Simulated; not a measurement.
# Cs2Ta2I6, r2SCAN: a self-consistent calculation at fixed positions

Program: an electronic-structure code (development build), plane waves with its own PAW datasets. The cell is a slab in vacuum. It was generated, and needn't be a real material.

## Input

Lengths are in Å, energies in eV and positions fractional. Keys for the starting density, mixing and convergence are left out.

```yaml
crystal:
  lattice:
    - [7.973666, 0.0, 0.0]
    - [-3.967605, 6.945735, 0.0]
    - [0.0, 0.0, 22.16793617]
  atoms:
    - { symbol: Cs, position: [0.329667, 0.667235, 0.61199934] }
    - { symbol: Cs, position: [0.662218, 0.332899, 0.46102261] }
    - { symbol: Ta, position: [0.010403, 0.010617, 0.38343669] }
    - { symbol: Ta, position: [0.990496, 0.997236, 0.53829727] }
    - { symbol: I, position: [0.15186, 0.32225, 0.46091133] }
    - { symbol: I, position: [0.835577, 0.158007, 0.6148241] }
    - { symbol: I, position: [0.655621, 0.827931, 0.46645191] }
    - { symbol: I, position: [0.820229, 0.682144, 0.61656331] }
    - { symbol: I, position: [0.149221, 0.841166, 0.46536325] }
    - { symbol: I, position: [0.30912, 0.1604, 0.61266779] }
kpoints:
  mp_grid: { grid: [3, 3, 1], shift: [0.0, 0.0, 0.0] }
magnetization:
  spin_polarized: false
scf:
  occupations: { method: gaussian, width: 0.0985 }
  lower_state_search: "off"
hamiltonian:
  pseudopotentials: { kind: paw }
  xc: r2scan
efield:
  axis: 3
  dipole_correction: true
basis:
  ecutwfc: 500
```

## Result

- Free energy: -76430.4339 eV per cell, -7643.0434 eV per atom (its zero depends on the PAW datasets)
- Energy extrapolated to zero smearing: -76430.3883 eV per cell
- Valence electrons: 146
- k-points at the start of the run: 5
- Spin: not polarised

Electrons near each atom are the smooth valence density's integral over a sphere (radii in Å: Cs 1.40, Ta 1.40, I 1.40). The spheres may overlap, only waves up to 11 Å⁻¹ are summed, and the values aren't ionic charges.

| Atom | Electrons |
|---|---|
| Cs 1 | 6.68 |
| Cs 2 | 6.68 |
| Ta 3 | 10.88 |
| Ta 4 | 11.09 |
| I 5 | 15.18 |
| I 6 | 15.16 |
| I 7 | 15.15 |
| I 8 | 15.15 |
| I 9 | 15.20 |
| I 10 | 15.16 |

Long-wave Fourier components of the smooth valence density, as its integral over the cell times exp(-iG·r), in electrons:

| h k l | d, Å | Re | Im |
|---|---|---|---|
| 0 0 1 | 22.168 | -124 | 20.1 |
| 0 0 2 | 11.084 | 70.8 | -25.1 |
| 0 0 3 | 7.389 | -13.8 | 9.48 |
| 0 1 0 | 6.946 | 34.4 | 0.20 |
| 1 0 0 | 6.924 | 33.3 | 0.43 |
| 1 -1 0 | 6.907 | 36.6 | 2.55 |
| 0 1 1 | 6.628 | -25.2 | -2.95 |
| 0 1 -1 | 6.628 | -33.2 | -0.40 |
| 1 0 1 | 6.609 | -35.2 | -1.18 |
| 1 0 -1 | 6.609 | -21.1 | 3.43 |
| 1 -1 1 | 6.595 | -26.4 | -3.79 |
| 1 -1 -1 | 6.595 | -35.0 | -3.19 |
| 0 1 2 | 5.886 | 9.81 | 6.16 |
| 0 1 -2 | 5.886 | 23.0 | 4.52 |

This state isn't known to be the ground state.
